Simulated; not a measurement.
# Se2Cr2, PBE: a self-consistent calculation at fixed positions

Program: an electronic-structure code (development build), plane waves with its own PAW datasets. The cell matches entry 1537593 of the Crystallography Open Database, at 1.019 times its volume per atom.

## Input

Lengths are in Å, energies in eV and positions fractional. Keys for the starting density, mixing and convergence are left out.

```yaml
crystal:
  lattice:
    - [1.866869, 3.233508, 0.0]
    - [-1.866869, 3.233508, 0.0]
    - [0.0, 0.0, 6.068582]
  atoms:
    - { symbol: Se, position: [0.3333, 0.3334, 0.25] }
    - { symbol: Se, position: [0.6666, 0.6667, 0.75] }
    - { symbol: Cr, position: [0.0, 0.0, 0.0] }
    - { symbol: Cr, position: [0.0, 0.0, 0.5] }
kpoints:
  mp_grid: { grid: [6, 6, 3], shift: [0.0, 0.0, 0.5] }
magnetization:
  spin_polarized: false
scf:
  occupations: { method: fermi_dirac }
  lower_state_search: "off"
hamiltonian:
  pseudopotentials: { kind: paw }
  xc: pbe
basis:
  ecutwfc: 420
```

## Result

- Free energy: -17692.8064 eV per cell, -4423.2016 eV per atom (its zero depends on the PAW datasets)
- Energy extrapolated to zero smearing: -17692.6334 eV per cell
- Valence electrons: 60
- k-points at the start of the run: 26
- Spin: not polarised

Electrons near each atom are the smooth valence density's integral over a sphere (radii in Å: Se 1.40, Cr 1.40). The spheres may overlap, only waves up to 11 Å⁻¹ are summed, and the values aren't ionic charges.

| Atom | Electrons |
|---|---|
| Se 1 | 15.14 |
| Se 2 | 15.14 |
| Cr 3 | 13.15 |
| Cr 4 | 13.15 |

Long-wave Fourier components of the smooth valence density, as its integral over the cell times exp(-iG·r), in electrons:

| h k l | d, Å | Re | Im |
|---|---|---|---|
| 0 1 0 | 3.233 | 8.25 | 0.00 |
| 1 0 0 | 3.233 | 8.25 | 0.00 |
| 1 1 0 | 3.233 | 8.25 | 0.00 |
| 0 0 2 | 3.034 | -3.04 | 0.00 |
| 0 1 1 | 2.854 | -18.1 | 0.01 |
| 0 1 -1 | 2.854 | 18.1 | -0.01 |
| 1 0 1 | 2.854 | -18.1 | -0.01 |
| 1 0 -1 | 2.854 | 18.1 | 0.01 |
| 1 1 1 | 2.854 | 18.2 | 0.00 |
| 1 1 -1 | 2.854 | -18.2 | 0.00 |
| 0 1 2 | 2.213 | 23.2 | 0.00 |
| 0 1 -2 | 2.213 | 23.2 | 0.00 |
| 1 0 2 | 2.213 | 23.2 | 0.00 |
| 1 0 -2 | 2.213 | 23.2 | 0.00 |

This state isn't known to be the ground state.
